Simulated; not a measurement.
# Cd2Se2, PBE with spin-orbit coupling: a self-consistent calculation at fixed positions

Program: an electronic-structure code (development build), plane waves with its own PAW datasets. The cell matches entry 9008863 of the Crystallography Open Database, at 1.029 times its volume per atom.

## Input

Lengths are in Å, energies in eV and positions fractional. Keys for the starting density, mixing and convergence are left out.

```yaml
crystal:
  lattice:
    - [4.341331, 0.0, 0.0]
    - [-2.170665, 3.759703, 0.0]
    - [0.0, 0.0, 7.087474]
  atoms:
    - { symbol: Cd, position: [0.33333, 0.66667, 0.0] }
    - { symbol: Cd, position: [0.66666, 0.33333, 0.5] }
    - { symbol: Se, position: [0.33333, 0.66667, 0.385] }
    - { symbol: Se, position: [0.66666, 0.33333, 0.885] }
kpoints:
  mp_grid: { grid: [5, 5, 3], shift: [0.0, 0.0, 0.5] }
magnetization:
  noncollinear: true
  spin_orbit: true
scf:
  occupations: { method: gaussian, width: 0.0318 }
hamiltonian:
  pseudopotentials: { kind: paw_fr }
  xc: pbe
basis:
  ecutwfc: 420
```

## Result

- Free energy: -27455.2563 eV per cell, -6863.8141 eV per atom (its zero depends on the PAW datasets)
- Energy extrapolated to zero smearing: -27455.2563 eV per cell
- Valence electrons: 72
- k-points at the start of the run: 10
- Spin: spinor wavefunctions, with every site's spin moment under 0.01 μB

Electrons near each atom are the smooth valence density's integral over a sphere (radii in Å: Cd 1.40, Se 1.40). The spheres may overlap, only waves up to 11 Å⁻¹ are summed, and the values aren't ionic charges.

| Atom | Electrons |
|---|---|
| Cd 1 | 18.73 |
| Cd 2 | 18.73 |
| Se 3 | 15.07 |
| Se 4 | 15.07 |

Long-wave Fourier components of the smooth valence density, as its integral over the cell times exp(-iG·r), in electrons:

| h k l | d, Å | Re | Im |
|---|---|---|---|
| 0 1 0 | 3.760 | -27.6 | 0.00 |
| 1 0 0 | 3.760 | -27.6 | 0.00 |
| 1 -1 0 | 3.760 | -27.6 | 0.00 |
| 0 0 2 | 3.544 | 32.6 | 23.9 |
| 0 1 1 | 3.321 | 13.3 | 9.70 |
| 0 1 -1 | 3.321 | -13.3 | 9.70 |
| 1 0 1 | 3.321 | -13.3 | -9.70 |
| 1 0 -1 | 3.321 | 13.3 | -9.70 |
| 1 -1 1 | 3.321 | 13.3 | 9.70 |
| 1 -1 -1 | 3.321 | -13.3 | 9.70 |
| 0 1 2 | 2.579 | -13.2 | -9.67 |
| 0 1 -2 | 2.579 | -13.2 | 9.67 |
| 1 0 2 | 2.579 | -13.2 | -9.67 |
| 1 0 -2 | 2.579 | -13.2 | 9.67 |

This state isn't known to be the ground state.
